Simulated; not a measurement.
# Ta2Hf6, PBE: a self-consistent calculation at fixed positions

Program: an electronic-structure code (development build), plane waves with its own PAW datasets. The cell is a known structure type with other elements put in, at an estimated volume. It was generated, and needn't be a real material.

## Input

Lengths are in Å, energies in eV and positions fractional. Keys for the starting density, mixing and convergence are left out.

```yaml
crystal:
  lattice:
    - [5.688963, 0.0, 0.0]
    - [0.0, 5.688963, 0.0]
    - [0.0, 0.0, 5.688963]
  atoms:
    - { symbol: Ta, position: [0.0, 0.0, 0.0] }
    - { symbol: Ta, position: [0.5, 0.5, 0.5] }
    - { symbol: Hf, position: [0.25, 0.0, 0.5] }
    - { symbol: Hf, position: [0.5, 0.75, 0.0] }
    - { symbol: Hf, position: [0.75, 0.0, 0.5] }
    - { symbol: Hf, position: [0.5, 0.25, 0.0] }
    - { symbol: Hf, position: [0.0, 0.5, 0.75] }
    - { symbol: Hf, position: [0.0, 0.5, 0.25] }
kpoints:
  mp_grid: { grid: [3, 3, 3], shift: [0.5, 0.5, 0.5] }
magnetization:
  spin_polarized: false
scf:
  occupations: { method: cold, width: 0.0228 }
  lower_state_search: "off"
hamiltonian:
  pseudopotentials: { kind: paw }
  xc: pbe
basis:
  ecutwfc: 420
```

## Result

- Free energy: -114190.6292 eV per cell, -14273.8287 eV per atom (its zero depends on the PAW datasets)
- Energy extrapolated to zero smearing: -114190.6304 eV per cell
- Valence electrons: 182
- k-points at the start of the run: 4
- Spin: not polarised

Electrons near each atom are the smooth valence density's integral over a sphere (radii in Å: Ta 1.40, Hf 1.40). The spheres may overlap, only waves up to 11 Å⁻¹ are summed, and the values aren't ionic charges.

| Atom | Electrons |
|---|---|
| Ta 1 | 11.03 |
| Ta 2 | 11.03 |
| Hf 3 | 23.97 |
| Hf 4 | 23.97 |
| Hf 5 | 23.97 |
| Hf 6 | 23.97 |
| Hf 7 | 23.97 |
| Hf 8 | 23.97 |

Long-wave Fourier components of the smooth valence density, as its integral over the cell times exp(-iG·r), in electrons:

| h k l | d, Å | Re | Im |
|---|---|---|---|
| 0 1 1 | 4.023 | -23.4 | 0.00 |
| 0 1 -1 | 4.023 | -23.4 | 0.00 |
| 1 0 1 | 4.023 | -23.4 | 0.00 |
| 1 0 -1 | 4.023 | -23.4 | 0.00 |
| 1 1 0 | 4.023 | -23.4 | 0.00 |
| 1 -1 0 | 4.023 | -23.4 | 0.00 |
| 0 0 2 | 2.845 | 45.8 | 0.00 |
| 0 2 0 | 2.845 | 45.8 | 0.00 |
| 2 0 0 | 2.845 | 45.8 | 0.00 |
| 0 1 2 | 2.544 | 61.4 | 0.00 |
| 0 1 -2 | 2.544 | 61.4 | 0.00 |
| 0 2 1 | 2.544 | -61.4 | 0.00 |
| 0 2 -1 | 2.544 | -61.4 | 0.00 |
| 1 0 2 | 2.544 | -61.4 | 0.00 |

This state isn't known to be the ground state.
